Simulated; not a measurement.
# Mg2Pd4B4, a composed functional: a self-consistent calculation at fixed positions

Program: an electronic-structure code (development build), plane waves with its own PAW datasets. The cell is a known structure type with other elements put in, then strained and with its atoms displaced. It was generated, and needn't be a real material.

## Input

Lengths are in Å, energies in eV and positions fractional. Keys for the starting density, mixing and convergence are left out.

```yaml
crystal:
  lattice:
    - [6.185539, -0.079982, 0.077145]
    - [-0.079982, 6.288155, 0.005703]
    - [0.038499, 0.002846, 3.243437]
  atoms:
    - { symbol: Mg, position: [0.975011, 0.009826, 0.97015] }
    - { symbol: Mg, position: [0.52573, 0.463466, 0.910792] }
    - { symbol: Pd, position: [0.347423, 0.842151, 0.971914] }
    - { symbol: Pd, position: [0.130617, 0.313533, 0.066194] }
    - { symbol: Pd, position: [0.598636, 0.119117, 0.089634] }
    - { symbol: Pd, position: [0.899868, 0.653136, 0.964818] }
    - { symbol: B, position: [0.180959, 0.66728, 0.440696] }
    - { symbol: B, position: [0.337937, 0.185462, 0.537984] }
    - { symbol: B, position: [0.85067, 0.300839, 0.464679] }
    - { symbol: B, position: [0.666663, 0.803955, 0.524644] }
kpoints:
  mp_grid: { grid: [2, 2, 4], shift: [0, 0, 0] }
magnetization:
  spin_polarized: false
scf:
  occupations: { method: fermi_dirac, width: 0.0593 }
hamiltonian:
  pseudopotentials: { kind: paw }
  xc:
    exchange: pbe
    correlation: pbe
    exx: { coeff: 0.197, omega: 0.251 }
basis:
  ecutwfc: 420
```

## Result

The hybrid ran on the mesh above. Its free energy and density were then corrected to a 3×3×6 mesh, by adding the change that a PBE run showed between the two meshes.

- Free energy: -32365.2061 eV per cell, -3236.5206 eV per atom (its zero depends on the PAW datasets)
- Valence electrons: 104
- k-points at the start of the run: 12
- Spin: not polarised

Electrons near each atom are the smooth valence density's integral over a sphere (radii in Å: Mg 1.40, Pd 1.40, B 1.15). The spheres may overlap, only waves up to 11 Å⁻¹ are summed, and the values aren't ionic charges.

| Atom | Electrons |
|---|---|
| Mg 1 | 9.86 |
| Mg 2 | 9.37 |
| Pd 3 | 17.66 |
| Pd 4 | 17.75 |
| Pd 5 | 17.73 |
| Pd 6 | 17.54 |
| B 7 | 2.50 |
| B 8 | 2.59 |
| B 9 | 2.47 |
| B 10 | 2.36 |

Long-wave Fourier components of the smooth valence density, as its integral over the cell times exp(-iG·r), in electrons:

| h k l | d, Å | Re | Im |
|---|---|---|---|
| 0 1 0 | 6.287 | 5.19 | -1.86 |
| 1 0 0 | 6.183 | 1.64 | -3.47 |
| 1 -1 0 | 4.466 | -8.56 | -3.38 |
| 1 1 0 | 4.353 | -10.1 | 1.75 |
| 0 0 1 | 3.243 | 53.8 | -1.73 |
| 0 2 0 | 3.143 | -7.05 | -1.89 |
| 2 0 0 | 3.091 | 13.7 | -0.35 |
| 1 0 1 | 2.901 | 2.26 | -2.90 |
| 0 1 1 | 2.885 | -6.99 | -4.18 |
| 0 1 -1 | 2.879 | 14.9 | 5.56 |
| 1 0 -1 | 2.843 | 3.37 | -2.19 |
| 1 -2 0 | 2.832 | -29.3 | 12.9 |
| 2 -1 0 | 2.803 | 30.5 | 5.08 |
| 1 2 0 | 2.773 | 17.5 | 5.59 |

This state isn't known to be the ground state.
